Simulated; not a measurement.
# K5B2P4, a composed functional: a self-consistent calculation at fixed positions

Program: an electronic-structure code (development build), plane waves with its own PAW datasets. The cell is a crystal's, with a point defect. It was generated, and needn't be a real material.

## Input

Lengths are in Å, energies in eV and positions fractional. Keys for the starting density, mixing and convergence are left out.

```yaml
crystal:
  lattice:
    - [4.495531, 4.455333, 0.201277]
    - [4.632581, -4.599594, 0.047868]
    - [2.923182, -0.194888, -8.269983]
  atoms:
    - { symbol: K, position: [0.196939, 0.268157, 0.51194] }
    - { symbol: K, position: [0.870076, 0.724464, 0.478657] }
    - { symbol: K, position: [0.262302, 0.177243, 0.018233] }
    - { symbol: B, position: [0.75426, 0.289244, 0.762162] }
    - { symbol: B, position: [0.318986, 0.718229, 0.237019] }
    - { symbol: K, position: [0.344559, 0.659544, 0.745538] }
    - { symbol: K, position: [0.652484, 0.344717, 0.254831] }
    - { symbol: P, position: [0.592317, 0.154434, 0.655878] }
    - { symbol: P, position: [0.862993, 0.408247, 0.850605] }
    - { symbol: P, position: [0.433304, 0.843917, 0.355565] }
    - { symbol: P, position: [0.160528, 0.608688, 0.118596] }
kpoints:
  mp_grid: { grid: [3, 3, 2], shift: [0.5, 0.5, 0.0] }
magnetization:
  spin_polarized: false
scf:
  occupations: { method: gaussian, width: 0.1424 }
  lower_state_search: "off"
hamiltonian:
  pseudopotentials: { kind: paw }
  xc: { exchange: r2scan, correlation: pbe }
basis:
  ecutwfc: 500
```

## Result

- Free energy: -11065.0928 eV per cell, -1005.9175 eV per atom (its zero depends on the PAW datasets)
- Energy extrapolated to zero smearing: -11065.0500 eV per cell
- Valence electrons: 71
- k-points at the start of the run: 10
- Spin: not polarised

Electrons near each atom are the smooth valence density's integral over a sphere (radii in Å: K 1.40, B 1.15, P 1.39). The spheres may overlap, only waves up to 11 Å⁻¹ are summed, and the values aren't ionic charges.

| Atom | Electrons |
|---|---|
| K 1 | 7.85 |
| K 2 | 7.83 |
| K 3 | 7.83 |
| B 4 | 3.48 |
| B 5 | 3.04 |
| K 6 | 7.84 |
| K 7 | 7.83 |
| P 8 | 4.55 |
| P 9 | 5.11 |
| P 10 | 4.75 |
| P 11 | 4.59 |

Long-wave Fourier components of the smooth valence density, as its integral over the cell times exp(-iG·r), in electrons:

| h k l | d, Å | Re | Im |
|---|---|---|---|
| 0 0 1 | 8.343 | -7.32 | -0.60 |
| 0 1 0 | 6.324 | -10.2 | -6.24 |
| 1 0 0 | 6.211 | -4.93 | -8.69 |
| 0 1 1 | 5.777 | 0.67 | -6.66 |
| 1 0 1 | 5.524 | -0.52 | -4.98 |
| 1 0 -1 | 4.573 | -1.35 | -7.23 |
| 0 1 -1 | 4.528 | -2.20 | -4.85 |
| 1 -1 0 | 4.524 | -5.49 | -4.40 |
| 1 1 1 | 4.453 | 6.34 | -3.32 |
| 1 1 0 | 4.344 | -1.58 | -1.18 |
| 0 0 2 | 4.171 | -0.55 | -0.61 |
| 1 -1 -1 | 4.037 | 2.98 | 1.03 |
| 0 1 2 | 3.963 | 4.37 | -5.46 |
| 1 -1 1 | 3.919 | -12.4 | -2.93 |

This state isn't known to be the ground state.
